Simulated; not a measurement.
# FeSnCu2S4, r2SCAN +U: a self-consistent calculation at fixed positions

Program: an electronic-structure code (development build), plane waves with its own PAW datasets. The cell is strained, with displaced atoms. It was generated, and needn't be a real material.

## Input

Lengths are in Å, energies in eV and positions fractional. Keys for the starting density, mixing and convergence are left out.

```yaml
crystal:
  lattice:
    - [-0.001631, 5.349453, 0.009837]
    - [5.353515, -0.001631, -0.016865]
    - [2.692506, 2.664249, -5.261271]
  atoms:
    - { symbol: Fe, position: [0.00153, 0.032664, 0.971449] }
    - { symbol: Sn, position: [0.54791, 0.507848, 0.995436] }
    - { symbol: Cu, position: [0.285637, 0.740521, 0.504934] }
    - { symbol: Cu, position: [0.761735, 0.24212, 0.487633] }
    - { symbol: S, position: [0.343899, 0.338784, 0.738601] }
    - { symbol: S, position: [0.637858, 0.161535, 0.26401] }
    - { symbol: S, position: [0.83656, 0.881468, 0.75412] }
    - { symbol: S, position: [0.125725, 0.612143, 0.272746] }
kpoints:
  mp_grid: { grid: [4, 4, 4], shift: [0.5, 0.0, 0.0] }
magnetization:
  spin_polarized: true
scf:
  occupations: { method: fermi_dirac }
hamiltonian:
  pseudopotentials: { kind: paw }
  xc: r2scan
  hubbard:
    projectors: all-electron-ortho-atomic
    sites:
      - { species: Cu, l: d, u_eff: 5.35 }
      - { species: Fe, l: d, u_eff: 1.15 }
basis:
  ecutwfc: 500
```

## Result

- Free energy: -27409.4402 eV per cell, -3426.1800 eV per atom (its zero depends on the PAW datasets)
- Energy extrapolated to zero smearing: -27409.4395 eV per cell
- Valence electrons: 92
- k-points at the start of the run: 32
- Spin: collinear
- Total spin moment of the cell: about 4.0 μB

Electrons near each atom are the smooth valence density's integral over a sphere (radii in Å: Fe 1.40, Sn 1.40, Cu 1.40, S 1.32). The spheres may overlap, only waves up to 11 Å⁻¹ are summed, and the values aren't ionic charges. The spin moments are the program's own, from other spheres that don't overlap.

| Atom | Electrons | Spin moment, μB |
|---|---|---|
| Fe 1 | 15.67 | 3.05 |
| Sn 2 | 12.80 | 0.01 |
| Cu 3 | 18.73 | 0.04 |
| Cu 4 | 19.28 | 0.04 |
| S 5 | 5.72 | 0.06 |
| S 6 | 5.87 | 0.04 |
| S 7 | 5.86 | 0.04 |
| S 8 | 5.45 | 0.06 |

Long-wave Fourier components of the smooth valence density, as the integral over the cell of the density times exp(-iG·r), in electrons:

| h k l | d, Å | Re | Im |
|---|---|---|---|
| 0 0 1 | 5.258 | -10.7 | 2.02 |
| 0 1 1 | 4.783 | 1.59 | 1.91 |
| 1 0 0 | 4.775 | 0.93 | 3.66 |
| 1 0 1 | 4.761 | 7.57 | 4.73 |
| 0 1 0 | 4.759 | 2.28 | -3.88 |
| 1 -1 0 | 3.785 | -9.62 | 7.18 |
| 1 1 1 | 3.783 | -9.72 | -5.28 |
| 1 -1 -1 | 3.082 | 49.6 | -19.7 |
| 1 1 2 | 3.073 | 48.4 | -12.4 |
| 1 1 0 | 3.068 | 47.1 | 2.52 |
| 1 -1 1 | 3.062 | 47.1 | 8.01 |
| 0 1 2 | 2.941 | 5.55 | 2.94 |
| 1 0 -1 | 2.937 | 4.02 | 0.87 |
| 1 0 2 | 2.927 | -2.71 | 6.50 |

This state isn't known to be the ground state.
